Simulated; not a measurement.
# Ca10O6, r2SCAN: a self-consistent calculation at fixed positions

Program: an electronic-structure code (development build), plane waves with its own PAW datasets. The cell is a known structure type with other elements put in, at an estimated volume. It was generated, and needn't be a real material.

## Input

Lengths are in Å, energies in eV and positions fractional. Keys for the starting density, mixing and convergence are left out.

```yaml
crystal:
  lattice:
    - [0.0, 7.307634, 0.0]
    - [7.307634, 0.0, 0.0]
    - [3.653817, 3.653817, -6.683415]
  atoms:
    - { symbol: Ca, position: [0.0, 0.0, 0.0] }
    - { symbol: Ca, position: [0.5, 0.5, 0.0] }
    - { symbol: O, position: [0.25, 0.25, 0.5] }
    - { symbol: O, position: [0.75, 0.75, 0.5] }
    - { symbol: Ca, position: [0.8102, 0.3102, 0.7096] }
    - { symbol: Ca, position: [0.3102, 0.4802, 0.7096] }
    - { symbol: Ca, position: [0.4802, 0.9802, 0.7096] }
    - { symbol: Ca, position: [0.9802, 0.8102, 0.7096] }
    - { symbol: Ca, position: [0.6898, 0.5198, 0.2904] }
    - { symbol: Ca, position: [0.1898, 0.6898, 0.2904] }
    - { symbol: Ca, position: [0.0198, 0.1898, 0.2904] }
    - { symbol: Ca, position: [0.5198, 0.0198, 0.2904] }
    - { symbol: O, position: [0.8694, 0.3694, 0.0] }
    - { symbol: O, position: [0.3694, 0.1306, 0.0] }
    - { symbol: O, position: [0.1306, 0.6306, 0.0] }
    - { symbol: O, position: [0.6306, 0.8694, 0.0] }
kpoints:
  mp_grid: { grid: [3, 3, 3], shift: [0.0, 0.0, 0.0] }
magnetization:
  spin_polarized: false
scf:
  occupations: { method: fermi_dirac }
  lower_state_search: "off"
hamiltonian:
  pseudopotentials: { kind: paw }
  xc: r2scan
basis:
  ecutwfc: 500
```

## Result

- Free energy: -21630.5720 eV per cell, -1351.9107 eV per atom (its zero depends on the PAW datasets)
- Energy extrapolated to zero smearing: -21630.3910 eV per cell
- Valence electrons: 136
- k-points at the start of the run: 6
- Spin: not polarised

Electrons near each atom are the smooth valence density's integral over a sphere (radii in Å: Ca 1.40, O 0.95). The spheres may overlap, only waves up to 11 Å⁻¹ are summed, and the values aren't ionic charges.

| Atom | Electrons |
|---|---|
| Ca 1 | 8.39 |
| Ca 2 | 8.39 |
| O 3 | 5.40 |
| O 4 | 5.40 |
| Ca 5 | 8.35 |
| Ca 6 | 8.35 |
| Ca 7 | 8.35 |
| Ca 8 | 8.35 |
| Ca 9 | 8.35 |
| Ca 10 | 8.35 |
| Ca 11 | 8.35 |
| Ca 12 | 8.35 |
| O 13 | 5.47 |
| O 14 | 5.47 |
| O 15 | 5.47 |
| O 16 | 5.47 |

Long-wave Fourier components of the smooth valence density, as its integral over the cell times exp(-iG·r), in electrons:

| h k l | d, Å | Re | Im |
|---|---|---|---|
| 0 0 1 | 6.683 | 11.1 | 0.00 |
| 1 1 1 | 5.167 | -0.16 | 0.00 |
| 1 -1 0 | 5.167 | -0.16 | 0.00 |
| 1 1 0 | 4.088 | -2.83 | 0.00 |
| 1 1 2 | 4.088 | -2.83 | 0.00 |
| 1 -1 1 | 4.088 | -2.83 | 0.00 |
| 1 -1 -1 | 4.088 | -2.83 | 0.00 |
| 0 2 1 | 3.654 | -2.80 | 0.00 |
| 2 0 1 | 3.654 | -2.80 | 0.00 |
| 0 0 2 | 3.342 | -0.71 | 0.00 |
| 0 2 0 | 3.206 | 6.14 | 0.00 |
| 0 2 2 | 3.206 | 6.14 | 0.00 |
| 2 0 0 | 3.206 | 6.14 | 0.00 |
| 2 0 2 | 3.206 | 6.14 | 0.00 |

This state isn't known to be the ground state.
